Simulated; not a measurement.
# Mg4Li4N4, LDA: a self-consistent calculation at fixed positions

Program: an electronic-structure code (development build), plane waves with its own PAW datasets. The cell matches entry 1526992 of the Crystallography Open Database, at 0.964 times its volume per atom.

## Input

Lengths are in Å, energies in eV and positions fractional. Keys for the starting density, mixing and convergence are left out.

```yaml
crystal:
  lattice:
    - [7.07044248, 0.0, 0.0]
    - [0.0, 3.46372272, 0.0]
    - [0.0, 0.0, 4.95249008]
  atoms:
    - { symbol: Mg, position: [0.1442, 0.25, 0.0203] }
    - { symbol: Mg, position: [0.3558, 0.75, 0.5203] }
    - { symbol: Mg, position: [0.6442, 0.25, 0.4797] }
    - { symbol: Mg, position: [0.8558, 0.75, 0.9797] }
    - { symbol: Li, position: [0.0948, 0.25, 0.5281] }
    - { symbol: Li, position: [0.4052, 0.75, 0.0281] }
    - { symbol: Li, position: [0.5948, 0.25, 0.9719] }
    - { symbol: Li, position: [0.9052, 0.75, 0.4719] }
    - { symbol: "N", position: [0.3792, 0.25, 0.269] }
    - { symbol: "N", position: [0.1208, 0.75, 0.769] }
    - { symbol: "N", position: [0.8792, 0.25, 0.231] }
    - { symbol: "N", position: [0.6208, 0.75, 0.731] }
kpoints:
  mp_grid: { grid: [3, 5, 4], shift: [0.0, 0.5, 0.0] }
magnetization:
  spin_polarized: false
scf:
  occupations: { method: fermi_dirac, width: 0.0618 }
  lower_state_search: "off"
hamiltonian:
  pseudopotentials: { kind: paw }
  xc: lda
basis:
  ecutwfc: 420
```

## Result

- Free energy: -9917.8588 eV per cell, -826.4882 eV per atom (its zero depends on the PAW datasets)
- Energy extrapolated to zero smearing: -9917.8588 eV per cell
- Valence electrons: 72
- k-points at the start of the run: 18
- Spin: not polarised

Electrons near each atom are the smooth valence density's integral over a sphere (radii in Å: Mg 1.40, Li 1.40, N 1.02). The spheres may overlap, only waves up to 11 Å⁻¹ are summed, and the values aren't ionic charges.

| Atom | Electrons |
|---|---|
| Mg 1 | 9.67 |
| Mg 2 | 9.67 |
| Mg 3 | 9.67 |
| Mg 4 | 9.67 |
| Li 5 | 3.48 |
| Li 6 | 3.48 |
| Li 7 | 3.48 |
| Li 8 | 3.48 |
| N 9 | 4.86 |
| N 10 | 4.86 |
| N 11 | 4.86 |
| N 12 | 4.86 |

Long-wave Fourier components of the smooth valence density, as its integral over the cell times exp(-iG·r), in electrons:

| h k l | d, Å | Re | Im |
|---|---|---|---|
| 1 0 1 | 4.056 | 13.9 | 0.00 |
| 1 0 -1 | 4.056 | 13.9 | 0.00 |
| 2 0 0 | 3.535 | -3.35 | 0.00 |
| 2 0 1 | 2.877 | 11.5 | 0.00 |
| 2 0 -1 | 2.877 | -11.5 | 0.00 |
| 0 1 1 | 2.838 | -15.7 | 0.00 |
| 0 1 -1 | 2.838 | 15.7 | 0.00 |
| 1 1 1 | 2.634 | -16.0 | 0.00 |
| 1 1 -1 | 2.634 | -16.0 | 0.00 |
| 1 -1 1 | 2.634 | 16.0 | 0.00 |
| 1 -1 -1 | 2.634 | 16.0 | 0.00 |
| 0 0 2 | 2.476 | 20.5 | 0.00 |
| 2 1 0 | 2.474 | -20.2 | 0.00 |
| 2 -1 0 | 2.474 | 20.2 | 0.00 |

This state isn't known to be the ground state.
